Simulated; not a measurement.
# Mg2Mo2N4, HSE06: a self-consistent calculation at fixed positions

Program: an electronic-structure code (development build), plane waves with its own PAW datasets. The cell is strained, with displaced atoms. It was generated, and needn't be a real material.

## Input

Lengths are in Å, energies in eV and positions fractional. Keys for the starting density, mixing and convergence are left out.

```yaml
crystal:
  lattice:
    - [2.930299, 0.021904, -0.007234]
    - [-1.446175, 2.527971, -0.003656]
    - [-0.026221, -0.03044, 10.555673]
  atoms:
    - { symbol: Mg, position: [0.997055, 0.046054, 0.996312] }
    - { symbol: Mg, position: [0.032531, 0.034784, 0.507288] }
    - { symbol: Mo, position: [0.352594, 0.73797, 0.771553] }
    - { symbol: Mo, position: [0.658966, 0.325537, 0.260388] }
    - { symbol: "N", position: [0.354259, 0.665131, 0.137193] }
    - { symbol: "N", position: [0.615718, 0.290526, 0.643603] }
    - { symbol: "N", position: [0.335134, 0.665729, 0.37843] }
    - { symbol: "N", position: [0.672863, 0.346584, 0.858266] }
kpoints:
  mp_grid: { grid: [5, 5, 1], shift: [0, 0, 0] }
magnetization:
  spin_polarized: false
scf:
  occupations: { method: fermi_dirac }
hamiltonian:
  pseudopotentials: { kind: paw }
  xc: hse06
basis:
  ecutwfc: 420
```

## Result

The hybrid ran on the mesh above. Its free energy and density were then corrected to a 7×7×2 mesh, by adding the change that a PBE run showed between the two meshes.

- Free energy: -15304.1106 eV per cell, -1913.0138 eV per atom (its zero depends on the PAW datasets)
- Valence electrons: 68
- k-points at the start of the run: 13
- Spin: not polarised

Electrons near each atom are the smooth valence density's integral over a sphere (radii in Å: Mg 1.40, Mo 1.40, N 1.02). The spheres may overlap, only waves up to 11 Å⁻¹ are summed, and the values aren't ionic charges.

| Atom | Electrons |
|---|---|
| Mg 1 | 9.50 |
| Mg 2 | 9.60 |
| Mo 3 | 13.88 |
| Mo 4 | 13.17 |
| N 5 | 5.00 |
| N 6 | 5.02 |
| N 7 | 5.09 |
| N 8 | 5.43 |

Long-wave Fourier components of the smooth valence density, as the integral over the cell of the density times exp(-iG·r), in electrons:

| h k l | d, Å | Re | Im |
|---|---|---|---|
| 0 0 1 | 10.555 | 0.60 | 1.12 |
| 0 0 2 | 5.278 | -7.13 | 4.09 |
| 0 0 3 | 3.518 | -2.40 | 0.56 |
| 0 0 4 | 2.639 | 13.7 | -4.39 |
| 1 0 0 | 2.554 | -1.15 | -1.30 |
| 0 1 0 | 2.539 | 3.97 | -2.85 |
| 1 -1 0 | 2.522 | -0.21 | 0.91 |
| 1 0 -1 | 2.487 | -2.86 | 1.56 |
| 1 0 1 | 2.479 | 3.36 | 0.88 |
| 0 1 -1 | 2.471 | 3.17 | -2.21 |
| 0 1 1 | 2.465 | -4.19 | 3.76 |
| 1 -1 -1 | 2.453 | 1.06 | 4.02 |
| 1 -1 1 | 2.452 | -1.97 | 1.28 |
| 1 0 -2 | 2.306 | 19.2 | -1.56 |

This state isn't known to be the ground state.
